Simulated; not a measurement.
# Si2Tl2NdMgK2H4, PBE: a self-consistent calculation at fixed positions

Program: an electronic-structure code (development build), plane waves with its own PAW datasets. The cell is a stack of two films. It was generated, and needn't be a real material.

## Input

Lengths are in Å, energies in eV and positions fractional. Keys for the starting density, mixing and convergence are left out.

```yaml
crystal:
  lattice:
    - [4.134575, -0.038025, -0.023069]
    - [1.996335, 7.852121, 0.017582]
    - [-0.042005, 0.028414, 7.852114]
  atoms:
    - { symbol: Si, position: [0.644417, 0.714567, 0.299437] }
    - { symbol: Si, position: [0.977503, 0.145892, 0.170966] }
    - { symbol: Tl, position: [0.578194, 0.021327, 0.327434] }
    - { symbol: Tl, position: [0.141016, 0.837427, 0.125587] }
    - { symbol: Nd, position: [0.418433, 0.405599, 0.236874] }
    - { symbol: Mg, position: [0.591677, 0.951501, 0.817109] }
    - { symbol: K, position: [0.931089, 0.295642, 0.66592] }
    - { symbol: K, position: [0.17831, 0.749379, 0.555065] }
    - { symbol: H, position: [0.716961, 0.684923, 0.764302] }
    - { symbol: H, position: [0.462403, 0.223347, 0.887716] }
    - { symbol: H, position: [0.553364, 0.007883, 0.601067] }
    - { symbol: H, position: [0.09693, 0.940279, 0.825326] }
kpoints:
  mp_grid: { grid: [5, 3, 3], shift: [0.5, 0.0, 0.0] }
magnetization:
  spin_polarized: false
scf:
  occupations: { method: fermi_dirac }
  lower_state_search: "off"
hamiltonian:
  pseudopotentials: { kind: paw }
  xc: pbe
basis:
  ecutwfc: 420
```

## Result

- Free energy: -36548.0751 eV per cell, -3045.6729 eV per atom (its zero depends on the PAW datasets)
- Energy extrapolated to zero smearing: -36547.7229 eV per cell
- Valence electrons: 80
- k-points at the start of the run: 23
- Spin: not polarised

Electrons near each atom are the smooth valence density's integral over a sphere (radii in Å: Si 1.40, Tl 1.40, Nd 1.40, Mg 1.40, K 1.40, H 0.66). The spheres may overlap, only waves up to 11 Å⁻¹ are summed, and the values aren't ionic charges.

| Atom | Electrons |
|---|---|
| Si 1 | 3.48 |
| Si 2 | 3.45 |
| Tl 3 | 11.65 |
| Tl 4 | 11.57 |
| Nd 5 | 11.57 |
| Mg 6 | 8.94 |
| K 7 | 7.82 |
| K 8 | 7.96 |
| H 9 | 0.60 |
| H 10 | 0.58 |
| H 11 | 0.66 |
| H 12 | 0.63 |

Long-wave Fourier components of the smooth valence density, as its integral over the cell times exp(-iG·r), in electrons:

| h k l | d, Å | Re | Im |
|---|---|---|---|
| 0 1 0 | 7.870 | 17.1 | 5.64 |
| 0 0 1 | 7.852 | -2.90 | -15.8 |
| 0 1 1 | 5.578 | 3.65 | 3.58 |
| 0 1 -1 | 5.539 | 3.07 | -0.01 |
| 1 0 0 | 4.016 | -8.47 | -3.13 |
| 1 1 0 | 3.981 | 3.45 | 10.1 |
| 0 2 0 | 3.935 | 0.22 | 17.8 |
| 0 0 2 | 3.926 | -21.1 | -5.76 |
| 1 0 -1 | 3.594 | 8.29 | -10.2 |
| 1 1 -1 | 3.563 | -9.60 | 8.97 |
| 1 0 1 | 3.558 | -7.80 | 6.04 |
| 1 1 1 | 3.538 | 14.2 | -7.74 |
| 0 2 1 | 3.528 | 5.64 | 0.55 |
| 0 1 2 | 3.523 | 0.58 | 17.9 |

This state isn't known to be the ground state.
